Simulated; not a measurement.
# La4Pb2Zn10, r2SCAN: a self-consistent calculation at fixed positions

Program: an electronic-structure code (development build), plane waves with its own PAW datasets. The cell is a slab in vacuum. It was generated, and needn't be a real material.

## Input

Lengths are in Å, energies in eV and positions fractional. Keys for the starting density, mixing and convergence are left out.

```yaml
crystal:
  lattice:
    - [8.608709, 0.0, 0.0]
    - [-0.342013, -9.184699, 0.0]
    - [0.0, 0.0, 20.96550611]
  atoms:
    - { symbol: La, position: [0.444089, 0.257551, 0.42528316] }
    - { symbol: La, position: [0.666247, 0.774705, 0.52024144] }
    - { symbol: La, position: [0.06479, 0.976057, 0.47902793] }
    - { symbol: La, position: [0.060168, 0.493667, 0.47657544] }
    - { symbol: Pb, position: [0.226511, 0.246898, 0.57212586] }
    - { symbol: Pb, position: [0.01744, 0.770046, 0.59219743] }
    - { symbol: Zn, position: [0.729091, 0.129637, 0.5141774] }
    - { symbol: Zn, position: [0.410411, 0.609839, 0.43486597] }
    - { symbol: Zn, position: [0.397936, 0.897048, 0.44443855] }
    - { symbol: Zn, position: [0.726267, 0.397127, 0.4978122] }
    - { symbol: Zn, position: [0.425496, 0.011358, 0.56516814] }
    - { symbol: Zn, position: [0.681309, 0.530836, 0.40542785] }
    - { symbol: Zn, position: [0.668758, 0.979223, 0.40969157] }
    - { symbol: Zn, position: [0.437303, 0.469263, 0.54351524] }
    - { symbol: Zn, position: [0.922418, 0.255799, 0.59457215] }
    - { symbol: Zn, position: [0.316718, 0.749245, 0.56015946] }
kpoints:
  mp_grid: { grid: [2, 2, 1], shift: [0.0, 0.0, 0.0] }
magnetization:
  spin_polarized: false
scf:
  occupations: { method: methfessel_paxton, width: 0.1098 }
  lower_state_search: "off"
hamiltonian:
  pseudopotentials: { kind: paw }
  xc: r2scan
efield:
  axis: 3
  dipole_correction: true
  amplitude: -0.264
basis:
  ecutwfc: 500
```

## Result

- Free energy: -82151.4811 eV per cell, -5134.4676 eV per atom (its zero depends on the PAW datasets)
- Energy extrapolated to zero smearing: -82151.4837 eV per cell
- Valence electrons: 192
- k-points at the start of the run: 4
- Spin: not polarised

Electrons near each atom are the smooth valence density's integral over a sphere (radii in Å: La 1.40, Pb 1.40, Zn 1.40). The spheres may overlap, only waves up to 11 Å⁻¹ are summed, and the values aren't ionic charges.

| Atom | Electrons |
|---|---|
| La 1 | 8.16 |
| La 2 | 8.19 |
| La 3 | 8.17 |
| La 4 | 8.11 |
| Pb 5 | 12.15 |
| Pb 6 | 12.11 |
| Zn 7 | 11.20 |
| Zn 8 | 11.20 |
| Zn 9 | 11.25 |
| Zn 10 | 11.32 |
| Zn 11 | 11.07 |
| Zn 12 | 11.16 |
| Zn 13 | 11.10 |
| Zn 14 | 11.12 |
| Zn 15 | 10.99 |
| Zn 16 | 11.18 |

Long-wave Fourier components of the smooth valence density, as its integral over the cell times exp(-iG·r), in electrons:

| h k l | d, Å | Re | Im |
|---|---|---|---|
| 0 0 1 | 20.965 | -174 | 5.45 |
| 0 0 2 | 10.483 | 128 | -9.58 |
| 0 1 0 | 9.185 | 1.69 | 0.68 |
| 1 0 0 | 8.603 | -29.1 | -0.97 |
| 0 1 1 | 8.413 | 3.19 | 3.76 |
| 0 1 -1 | 8.413 | -5.71 | -4.58 |
| 1 0 1 | 7.959 | 40.1 | 19.3 |
| 1 0 -1 | 7.959 | 15.1 | -17.1 |
| 0 0 3 | 6.989 | -67.4 | 11.7 |
| 0 1 2 | 6.908 | -7.91 | -7.24 |
| 0 1 -2 | 6.908 | 8.03 | 6.44 |
| 1 0 2 | 6.650 | -43.7 | -29.4 |
| 1 0 -2 | 6.650 | -2.53 | 27.8 |
| 1 -1 0 | 6.399 | -12.1 | 5.14 |

This state isn't known to be the ground state.
